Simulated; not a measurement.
# GaBaGeH, r2SCAN: a self-consistent calculation at fixed positions

Program: an electronic-structure code (development build), plane waves with its own PAW datasets. The cell is strained, with displaced atoms. It was generated, and needn't be a real material.

## Input

Lengths are in Å, energies in eV and positions fractional. Keys for the starting density, mixing and convergence are left out.

```yaml
crystal:
  lattice:
    - [2.185558, 3.684439, -0.097963]
    - [-2.191983, 3.688148, -0.06237]
    - [-0.042856, -0.111457, 5.39281]
  atoms:
    - { symbol: Ga, position: [0.662311, 0.67158, 0.545701] }
    - { symbol: Ba, position: [0.993042, 0.999548, 0.997466] }
    - { symbol: Ge, position: [0.331323, 0.336455, 0.451747] }
    - { symbol: H, position: [0.667908, 0.659342, 0.887484] }
kpoints:
  mp_grid: { grid: [5, 5, 4], shift: [0.5, 0.5, 0.0] }
magnetization:
  spin_polarized: false
scf:
  occupations: { method: fermi_dirac }
  lower_state_search: "off"
hamiltonian:
  pseudopotentials: { kind: paw }
  xc: r2scan
basis:
  ecutwfc: 500
```

## Result

- Free energy: -14075.9715 eV per cell, -3518.9929 eV per atom (its zero depends on the PAW datasets)
- Energy extrapolated to zero smearing: -14075.9713 eV per cell
- Valence electrons: 38
- k-points at the start of the run: 51
- Spin: not polarised

Electrons near each atom are the smooth valence density's integral over a sphere (radii in Å: Ga 1.40, Ba 1.40, Ge 1.40, H 0.66). The spheres may overlap, only waves up to 11 Å⁻¹ are summed, and the values aren't ionic charges.

| Atom | Electrons |
|---|---|
| Ga 1 | 12.13 |
| Ba 2 | 7.37 |
| Ge 3 | 13.04 |
| H 4 | 0.68 |

Long-wave Fourier components of the smooth valence density, as its integral over the cell times exp(-iG·r), in electrons:

| h k l | d, Å | Re | Im |
|---|---|---|---|
| 0 0 1 | 5.389 | -15.2 | 0.24 |
| 0 1 0 | 3.767 | -6.13 | 0.26 |
| 1 0 0 | 3.759 | -6.29 | 0.01 |
| 1 1 0 | 3.684 | -6.16 | 0.25 |
| 1 0 -1 | 3.136 | 18.0 | 1.48 |
| 1 1 -1 | 3.103 | 7.18 | -0.91 |
| 0 1 -1 | 3.099 | 17.7 | 0.69 |
| 0 1 1 | 3.076 | 7.02 | 0.88 |
| 1 0 1 | 3.033 | 7.11 | 1.22 |
| 1 1 1 | 2.983 | 17.2 | -0.88 |
| 0 0 2 | 2.694 | 17.4 | 1.28 |
| 1 0 -2 | 2.228 | -11.8 | 0.25 |
| 1 1 -2 | 2.220 | 2.09 | 0.48 |
| 0 1 -2 | 2.200 | -11.7 | 0.82 |

This state isn't known to be the ground state.
